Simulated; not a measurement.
# Cl4Co2, PBE: a self-consistent calculation at fixed positions

Program: an electronic-structure code (development build), plane waves with its own PAW datasets. The cell is a crystal's, with a point defect. It was generated, and needn't be a real material.

## Input

Lengths are in Å, energies in eV and positions fractional. Keys for the starting density, mixing and convergence are left out.

```yaml
crystal:
  lattice:
    - [5.512548, 3.088866, -0.026982]
    - [-1.908681, 3.212127, 0.007272]
    - [-1.900991, 1.088821, 5.784051]
  atoms:
    - { symbol: Cl, position: [0.001297, 0.018892, 0.987125] }
    - { symbol: Co, position: [0.488564, 0.513699, 0.014394], spin: 3.0 }
    - { symbol: Cl, position: [0.311739, 0.096577, 0.766813] }
    - { symbol: Cl, position: [0.790299, 0.598144, 0.788362] }
    - { symbol: Cl, position: [0.206222, 0.397517, 0.225996] }
    - { symbol: Co, position: [0.691195, 0.892443, 0.222992], spin: 3.0 }
kpoints:
  mp_grid: { grid: [3, 5, 3], shift: [0.5, 0.5, 0.0] }
magnetization:
  spin_polarized: true
scf:
  occupations: { method: fermi_dirac, width: 0.044 }
hamiltonian:
  pseudopotentials: { kind: paw }
  xc: pbe
total_charge: -2
basis:
  ecutwfc: 420
```

## Result

- Free energy: -14555.5976 eV per cell, -2425.9329 eV per atom (its zero depends on the PAW datasets)
- Energy extrapolated to zero smearing: -14555.5766 eV per cell
- Valence electrons: 64
- k-points at the start of the run: 23
- Spin: collinear
- Total spin moment of the cell: about 4.6 μB

Electrons near each atom are the smooth valence density's integral over a sphere (radii in Å: Cl 1.28, Co 1.39). The spheres may overlap, only waves up to 11 Å⁻¹ are summed, and the values aren't ionic charges. The spin moments are the program's own, from other spheres that don't overlap.

| Atom | Electrons | Spin moment, μB |
|---|---|---|
| Cl 1 | 6.41 | 0.25 |
| Co 2 | 16.51 | 1.84 |
| Cl 3 | 6.35 | 0.06 |
| Cl 4 | 6.32 | 0.14 |
| Cl 5 | 6.34 | 0.12 |
| Co 6 | 16.19 | 2.01 |

Long-wave Fourier components of the smooth valence density, as its integral over the cell times exp(-iG·r), in electrons:

| h k l | d, Å | Re | Im |
|---|---|---|---|
| 1 0 0 | 6.205 | -14.5 | 7.92 |
| 0 0 1 | 5.776 | 26.7 | -10.5 |
| 1 0 -1 | 4.689 | -18.2 | -3.69 |
| 1 0 1 | 3.880 | -1.61 | 6.02 |
| 0 1 1 | 3.558 | -2.37 | -3.15 |
| 0 1 0 | 3.550 | -2.03 | 6.48 |
| 1 -1 -1 | 3.200 | -5.23 | 7.77 |
| 1 1 0 | 3.128 | -3.49 | 3.61 |
| 2 0 0 | 3.103 | -2.14 | -4.54 |
| 1 -1 0 | 3.036 | 23.2 | 10.8 |
| 1 1 1 | 2.984 | 25.1 | 7.01 |
| 2 0 -1 | 2.976 | 26.9 | -5.10 |
| 0 0 2 | 2.888 | -5.74 | -4.82 |
| 1 0 -2 | 2.829 | -7.02 | -12.6 |

This state isn't known to be the ground state.
